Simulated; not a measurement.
# Mn2V2O7, PBE +U: a self-consistent calculation at fixed positions

Program: an electronic-structure code (development build), plane waves with its own PAW datasets. The cell matches entry 9009314 of the Crystallography Open Database, at 1.004 times its volume per atom.

## Input

Lengths are in Å, energies in eV and positions fractional. Keys for the starting density, mixing and convergence are left out.

```yaml
crystal:
  lattice:
    - [3.36456334, 4.36607051, 0.0]
    - [3.36456334, -4.36607051, 0.0]
    - [1.16947995, 0.0, -4.83403475]
  atoms:
    - { symbol: Mn, position: [0.311, 0.689, 0.5] }
    - { symbol: Mn, position: [0.689, 0.311, 0.5] }
    - { symbol: V, position: [0.239, 0.239, 0.097] }
    - { symbol: V, position: [0.761, 0.761, 0.903] }
    - { symbol: O, position: [0.0, 0.0, 0.0] }
    - { symbol: O, position: [0.41, 0.41, 0.781] }
    - { symbol: O, position: [0.59, 0.59, 0.219] }
    - { symbol: O, position: [0.392, 0.07, 0.286] }
    - { symbol: O, position: [0.93, 0.608, 0.714] }
    - { symbol: O, position: [0.608, 0.93, 0.714] }
    - { symbol: O, position: [0.07, 0.392, 0.286] }
kpoints:
  mp_grid: { grid: [4, 4, 4], shift: [0.0, 0.0, 0.5] }
magnetization:
  spin_polarized: true
scf:
  occupations: { method: fermi_dirac }
hamiltonian:
  pseudopotentials: { kind: paw }
  xc: pbe
  hubbard:
    projectors: all-electron-ortho-atomic
    sites:
      - { species: Mn, l: d, u_eff: 1.3 }
      - { species: V, l: d, u_eff: 6.46 }
basis:
  ecutwfc: 420
```

## Result

- Free energy: -17585.4230 eV per cell, -1598.6748 eV per atom (its zero depends on the PAW datasets)
- Energy extrapolated to zero smearing: -17585.4216 eV per cell
- Valence electrons: 98
- k-points at the start of the run: 20
- Spin: collinear
- Total spin moment of the cell: about 10.0 μB

Electrons near each atom are the smooth valence density's integral over a sphere (radii in Å: Mn 1.40, V 1.40, O 0.95). The spheres may overlap, only waves up to 11 Å⁻¹ are summed, and the values aren't ionic charges. The spin moments are the program's own, from other spheres that don't overlap.

| Atom | Electrons | Spin moment, μB |
|---|---|---|
| Mn 1 | 14.04 | 4.05 |
| Mn 2 | 14.04 | 4.05 |
| V 3 | 14.65 | 0.34 |
| V 4 | 14.65 | 0.34 |
| O 5 | 5.78 | -0.06 |
| O 6 | 5.78 | -0.02 |
| O 7 | 5.78 | -0.02 |
| O 8 | 5.76 | -0.04 |
| O 9 | 5.76 | -0.04 |
| O 10 | 5.76 | -0.04 |
| O 11 | 5.76 | -0.04 |

Long-wave Fourier components of the smooth valence density, as its integral over the cell times exp(-iG·r), in electrons:

| h k l | d, Å | Re | Im |
|---|---|---|---|
| 0 1 0 | 5.235 | -10.5 | 0.00 |
| 1 0 0 | 5.235 | -10.5 | 0.00 |
| 0 0 1 | 4.834 | -5.40 | 0.00 |
| 1 -1 0 | 4.366 | 9.07 | 0.00 |
| 0 1 1 | 3.940 | -2.98 | 0.00 |
| 1 0 1 | 3.940 | -2.98 | 0.00 |
| 1 1 0 | 3.270 | -5.18 | 0.00 |
| 0 1 -1 | 3.259 | 26.4 | 0.00 |
| 1 0 -1 | 3.259 | 26.4 | 0.00 |
| 1 -1 1 | 3.240 | 37.7 | 0.00 |
| 1 -1 -1 | 3.240 | 37.7 | 0.00 |
| 1 1 1 | 3.063 | -38.5 | 0.00 |
| 1 -2 0 | 2.659 | 13.7 | 0.00 |
| 2 -1 0 | 2.659 | 13.7 | 0.00 |

This state isn't known to be the ground state.
